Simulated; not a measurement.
# O3LaVBaH2NiTa5, LDA: a self-consistent calculation at fixed positions

Program: an electronic-structure code (development build), plane waves with its own PAW datasets. The cell is a stack of two films. It was generated, and needn't be a real material.

## Input

Lengths are in Å, energies in eV and positions fractional. Keys for the starting density, mixing and convergence are left out.

```yaml
crystal:
  lattice:
    - [3.965454, 0.024504, -0.017244]
    - [0.036214, 5.846988, 0.035628]
    - [-0.041936, 0.058626, 9.58941]
  atoms:
    - { symbol: O, position: [0.589089, 0.497559, 0.085527], spin: 0.0 }
    - { symbol: O, position: [0.636877, 0.022384, 0.064508], spin: 0.0 }
    - { symbol: O, position: [0.098012, 0.290391, 0.220234], spin: 0.0 }
    - { symbol: La, position: [0.171703, 0.795443, 0.217067], spin: 0.0 }
    - { symbol: V, position: [0.578059, 0.291699, 0.192503], spin: 2.0 }
    - { symbol: Ba, position: [0.59506, 0.185446, 0.662421], spin: 0.0 }
    - { symbol: H, position: [0.677975, 0.698828, 0.419681], spin: 0.0 }
    - { symbol: H, position: [0.641784, 0.690285, 0.89026], spin: 0.0 }
    - { symbol: Ni, position: [0.121773, 0.679294, 0.674258], spin: 2.0 }
    - { symbol: Ta, position: [0.06938, 0.867113, 0.863551], spin: 0.0 }
    - { symbol: Ta, position: [0.148492, 0.397769, 0.82645], spin: 0.0 }
    - { symbol: Ta, position: [0.134046, 0.40769, 0.489497], spin: 0.0 }
    - { symbol: Ta, position: [0.136303, 0.912528, 0.48297], spin: 0.0 }
    - { symbol: Ta, position: [0.610527, 0.661902, 0.659914], spin: 0.0 }
kpoints:
  mp_grid: { grid: [5, 3, 2], shift: [0.0, 0.0, 0.5] }
magnetization:
  spin_polarized: true
scf:
  occupations: { method: fermi_dirac }
hamiltonian:
  pseudopotentials: { kind: paw }
  xc: lda
basis:
  ecutwfc: 420
```

## Result

- Free energy: -70585.3251 eV per cell, -5041.8089 eV per atom (its zero depends on the PAW datasets)
- Energy extrapolated to zero smearing: -70585.1224 eV per cell
- Valence electrons: 137
- k-points at the start of the run: 15
- Spin: collinear, with every site's spin moment under 0.01 μB

Electrons near each atom are the smooth valence density's integral over a sphere (radii in Å: O 0.95, La 1.40, V 1.40, Ba 1.40, H 0.66, Ni 1.38, Ta 1.40). The spheres may overlap, only waves up to 11 Å⁻¹ are summed, and the values aren't ionic charges.

| Atom | Electrons |
|---|---|
| O 1 | 5.75 |
| O 2 | 5.47 |
| O 3 | 5.58 |
| La 4 | 8.32 |
| V 5 | 13.64 |
| Ba 6 | 7.95 |
| H 7 | 0.54 |
| H 8 | 0.58 |
| Ni 9 | 20.56 |
| Ta 10 | 11.35 |
| Ta 11 | 11.46 |
| Ta 12 | 11.30 |
| Ta 13 | 11.51 |
| Ta 14 | 12.45 |

Long-wave Fourier components of the smooth valence density, as its integral over the cell times exp(-iG·r), in electrons:

| h k l | d, Å | Re | Im |
|---|---|---|---|
| 0 0 1 | 9.589 | -12.0 | 19.1 |
| 0 1 0 | 5.846 | -13.7 | 10.9 |
| 0 1 1 | 5.019 | -18.8 | -18.1 |
| 0 1 -1 | 4.965 | 28.0 | -1.49 |
| 0 0 2 | 4.794 | -16.7 | -25.6 |
| 1 0 0 | 3.965 | 14.1 | -21.2 |
| 0 1 2 | 3.730 | 13.4 | 9.28 |
| 0 1 -2 | 3.685 | 6.84 | -10.3 |
| 1 0 -1 | 3.676 | -20.6 | -1.20 |
| 1 0 1 | 3.653 | -2.24 | 27.5 |
| 1 1 0 | 3.301 | 11.6 | 19.8 |
| 1 -1 0 | 3.263 | -9.51 | -11.1 |
| 0 0 3 | 3.196 | -13.4 | 0.55 |
| 1 1 -1 | 3.121 | 11.4 | 6.84 |

This state isn't known to be the ground state.
